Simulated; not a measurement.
# Cs2InGeBr6, PBE: a self-consistent calculation at fixed positions

Program: an electronic-structure code (development build), plane waves with its own PAW datasets. The cell is a known structure type with other elements put in, at an estimated volume. It was generated, and needn't be a real material.

## Input

Lengths are in Å, energies in eV and positions fractional. Keys for the starting density, mixing and convergence are left out.

```yaml
crystal:
  lattice:
    - [0.0, 5.350367, 5.350367]
    - [5.350367, 0.0, 5.350367]
    - [5.350367, 5.350367, 0.0]
  atoms:
    - { symbol: Cs, position: [0.25, 0.25, 0.25] }
    - { symbol: Cs, position: [0.75, 0.75, 0.75] }
    - { symbol: In, position: [0.0, 0.0, 0.0] }
    - { symbol: Ge, position: [0.5, 0.5, 0.5] }
    - { symbol: Br, position: [0.76021, 0.23979, 0.23979] }
    - { symbol: Br, position: [0.23979, 0.76021, 0.23979] }
    - { symbol: Br, position: [0.23979, 0.76021, 0.76021] }
    - { symbol: Br, position: [0.76021, 0.23979, 0.76021] }
    - { symbol: Br, position: [0.23979, 0.23979, 0.76021] }
    - { symbol: Br, position: [0.76021, 0.76021, 0.23979] }
kpoints:
  mp_grid: { grid: [3, 3, 3], shift: [0.0, 0.0, 0.0] }
magnetization:
  spin_polarized: false
scf:
  occupations: { method: fermi_dirac }
  lower_state_search: "off"
hamiltonian:
  pseudopotentials: { kind: paw }
  xc: pbe
basis:
  ecutwfc: 420
```

## Result

- Free energy: -37943.4871 eV per cell, -3794.3487 eV per atom (its zero depends on the PAW datasets)
- Energy extrapolated to zero smearing: -37943.4553 eV per cell
- Valence electrons: 87
- k-points at the start of the run: 4
- Spin: not polarised

Electrons near each atom are the smooth valence density's integral over a sphere (radii in Å: Cs 1.40, In 1.40, Ge 1.40, Br 1.40). The spheres may overlap, only waves up to 11 Å⁻¹ are summed, and the values aren't ionic charges.

| Atom | Electrons |
|---|---|
| Cs 1 | 6.70 |
| Cs 2 | 6.70 |
| In 3 | 11.68 |
| Ge 4 | 12.51 |
| Br 5 | 6.15 |
| Br 6 | 6.15 |
| Br 7 | 6.15 |
| Br 8 | 6.15 |
| Br 9 | 6.15 |
| Br 10 | 6.15 |

Long-wave Fourier components of the smooth valence density, as its integral over the cell times exp(-iG·r), in electrons:

| h k l | d, Å | Re | Im |
|---|---|---|---|
| 0 1 0 | 6.178 | 0.81 | 0.00 |
| 1 0 0 | 6.178 | 0.81 | 0.00 |
| 0 0 1 | 6.178 | 0.81 | 0.00 |
| 1 1 1 | 6.178 | 0.81 | 0.00 |
| 0 1 1 | 5.350 | 21.2 | 0.00 |
| 1 0 1 | 5.350 | 21.2 | 0.00 |
| 1 1 0 | 5.350 | 21.2 | 0.00 |
| 1 -1 0 | 3.783 | 20.3 | 0.00 |
| 1 1 2 | 3.783 | 20.3 | 0.00 |
| 1 2 1 | 3.783 | 20.3 | 0.00 |
| 2 1 1 | 3.783 | 20.3 | 0.00 |
| 0 1 -1 | 3.783 | 20.3 | 0.00 |
| 1 0 -1 | 3.783 | 20.3 | 0.00 |
| 0 2 1 | 3.226 | -2.39 | 0.00 |

This state isn't known to be the ground state.
